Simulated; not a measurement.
# C5H10, a composed functional: a self-consistent calculation at fixed positions

Program: an electronic-structure code (development build), plane waves with its own PAW datasets. The system is an isolated atom, molecule or cluster in a periodic box.

## Input

Lengths are in Å, energies in eV and positions fractional. Keys for the starting density, mixing and convergence are left out.

```yaml
crystal:
  lattice:
    - [14.823612, 0.0, 0.0]
    - [0.0, 13.292419, 0.0]
    - [0.0, 0.0, 14.192853]
  atoms:
    - { symbol: C, position: [0.3965531, 0.443191109, 0.497082932] }
    - { symbol: C, position: [0.476222459, 0.506437571, 0.501063628] }
    - { symbol: C, position: [0.561446243, 0.439974236, 0.492986079] }
    - { symbol: C, position: [0.480207427, 0.562279186, 0.592998628] }
    - { symbol: C, position: [0.603559376, 0.429345245, 0.411607411] }
    - { symbol: H, position: [0.38410355, 0.410970628, 0.42666192] }
    - { symbol: H, position: [0.402646998, 0.375005154, 0.544231169] }
    - { symbol: H, position: [0.336269305, 0.48233307, 0.520678035] }
    - { symbol: H, position: [0.476373951, 0.55674649, 0.444004275] }
    - { symbol: H, position: [0.585466838, 0.401972508, 0.558662124] }
    - { symbol: H, position: [0.415394012, 0.58970984, 0.607191219] }
    - { symbol: H, position: [0.500101817, 0.515754353, 0.64878621] }
    - { symbol: H, position: [0.522139002, 0.624994846, 0.587930545] }
    - { symbol: H, position: [0.57844291, 0.469861045, 0.35121379] }
    - { symbol: H, position: [0.663730695, 0.384751552, 0.403537246] }
kpoints:
  mp_grid: { grid: [1, 1, 1], shift: [0.0, 0.0, 0.0] }
magnetization:
  spin_polarized: false
scf:
  occupations: { method: fermi_dirac }
  lower_state_search: "off"
hamiltonian:
  pseudopotentials: { kind: paw }
  xc: { exchange: { b88: 0.6, slater: 0.4 }, correlation: pbe }
basis:
  ecutwfc: 420
```

## Result

- Free energy: -1386.9722 eV per cell, -92.4648 eV per atom (its zero depends on the PAW datasets)
- Energy extrapolated to zero smearing: -1386.9722 eV per cell
- Valence electrons: 30
- k-points at the start of the run: 1
- Spin: not polarised

Electrons near each atom are the smooth valence density's integral over a sphere (radii in Å: C 1.06, H 0.66). The spheres may overlap, only waves up to 11 Å⁻¹ are summed, and the values aren't ionic charges.

| Atom | Electrons |
|---|---|
| C 1 | 4.70 |
| C 2 | 4.84 |
| C 3 | 4.57 |
| C 4 | 4.83 |
| C 5 | 4.63 |
| H 6 | 0.86 |
| H 7 | 0.82 |
| H 8 | 0.88 |
| H 9 | 0.93 |
| H 10 | 0.83 |
| H 11 | 0.93 |
| H 12 | 0.92 |
| H 13 | 0.93 |
| H 14 | 0.88 |
| H 15 | 0.88 |

Long-wave Fourier components of the smooth valence density, as its integral over the cell times exp(-iG·r), in electrons:

| h k l | d, Å | Re | Im |
|---|---|---|---|
| 1 0 0 | 14.824 | -25.6 | -0.33 |
| 0 0 1 | 14.193 | -26.5 | 0.41 |
| 0 1 0 | 13.292 | -26.7 | -3.90 |
| 1 0 1 | 10.252 | 24.9 | -0.28 |
| 1 0 -1 | 10.252 | 20.3 | 1.81 |
| 1 1 0 | 9.896 | 24.0 | 2.96 |
| 1 -1 0 | 9.896 | 21.6 | -2.04 |
| 0 1 1 | 9.702 | 20.8 | 3.46 |
| 0 1 -1 | 9.702 | 26.3 | 4.09 |
| 1 1 1 | 8.118 | -20.7 | -3.07 |
| 1 1 -1 | 8.118 | -21.3 | -3.65 |
| 1 -1 1 | 8.118 | -23.6 | 3.12 |
| 1 -1 -1 | 8.118 | -15.0 | 0.26 |
| 2 0 0 | 7.412 | 15.3 | 0.44 |

This state isn't known to be the ground state.
